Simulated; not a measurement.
# Lu6WTl2, a composed functional: a self-consistent calculation at fixed positions

Program: an electronic-structure code (development build), plane waves with its own PAW datasets. The cell is a known structure type with other elements put in, at an estimated volume. It was generated, and needn't be a real material.

## Input

Lengths are in Å, energies in eV and positions fractional. Keys for the starting density, mixing and convergence are left out.

```yaml
crystal:
  lattice:
    - [3.951396, 6.844017, 0.0]
    - [-3.951396, 6.844017, 0.0]
    - [0.0, 0.0, 4.245696]
  atoms:
    - { symbol: Lu, position: [0.2407, 0.7593, 0.0] }
    - { symbol: Lu, position: [0.7593, 0.0, 0.0] }
    - { symbol: Lu, position: [0.0, 0.2407, 0.0] }
    - { symbol: W, position: [0.0, 0.0, 0.5] }
    - { symbol: Lu, position: [0.6041, 0.3959, 0.5] }
    - { symbol: Lu, position: [0.3959, 0.0, 0.5] }
    - { symbol: Lu, position: [0.0, 0.6041, 0.5] }
    - { symbol: Tl, position: [0.3333, 0.3334, 0.0] }
    - { symbol: Tl, position: [0.6667, 0.6666, 0.0] }
kpoints:
  mp_grid: { grid: [2, 2, 3], shift: [0, 0, 0] }
magnetization:
  spin_polarized: false
scf:
  occupations: { method: fermi_dirac }
hamiltonian:
  pseudopotentials: { kind: paw }
  xc:
    exchange: pbe
    correlation: pbe
    exx: { coeff: 0.214, omega: 0.144 }
basis:
  ecutwfc: 420
```

## Result

The hybrid ran on the mesh above. Its free energy and density were then corrected to a 3×3×4 mesh, by adding the change that a PBE run showed between the two meshes.

- Free energy: -121673.8599 eV per cell, -13519.3178 eV per atom (its zero depends on the PAW datasets)
- Valence electrons: 190
- k-points at the start of the run: 6
- Spin: not polarised

Electrons near each atom are the smooth valence density's integral over a sphere (radii in Å: Lu 1.40, W 1.40, Tl 1.40). The spheres may overlap, only waves up to 11 Å⁻¹ are summed, and the values aren't ionic charges.

| Atom | Electrons |
|---|---|
| Lu 1 | 22.97 |
| Lu 2 | 22.97 |
| Lu 3 | 22.97 |
| W 4 | 12.54 |
| Lu 5 | 22.75 |
| Lu 6 | 22.75 |
| Lu 7 | 22.75 |
| Tl 8 | 11.56 |
| Tl 9 | 11.56 |

Long-wave Fourier components of the smooth valence density, as its integral over the cell times exp(-iG·r), in electrons:

| h k l | d, Å | Re | Im |
|---|---|---|---|
| 0 1 0 | 6.844 | 13.2 | 0.00 |
| 1 1 0 | 6.844 | 13.2 | 0.00 |
| 1 0 0 | 6.844 | 13.2 | 0.00 |
| 0 0 1 | 4.246 | 8.80 | 0.00 |
| 1 2 0 | 3.951 | -15.9 | -5.90 |
| 1 -1 0 | 3.951 | -15.9 | -5.90 |
| 2 1 0 | 3.951 | -15.9 | 5.90 |
| 0 1 1 | 3.608 | 15.0 | 0.00 |
| 0 1 -1 | 3.608 | 15.0 | 0.00 |
| 1 0 1 | 3.608 | 15.0 | 0.00 |
| 1 0 -1 | 3.608 | 15.0 | 0.00 |
| 1 1 1 | 3.608 | 15.0 | 0.00 |
| 1 1 -1 | 3.608 | 15.0 | 0.00 |
| 0 2 0 | 3.422 | 10.2 | 0.00 |

This state isn't known to be the ground state.
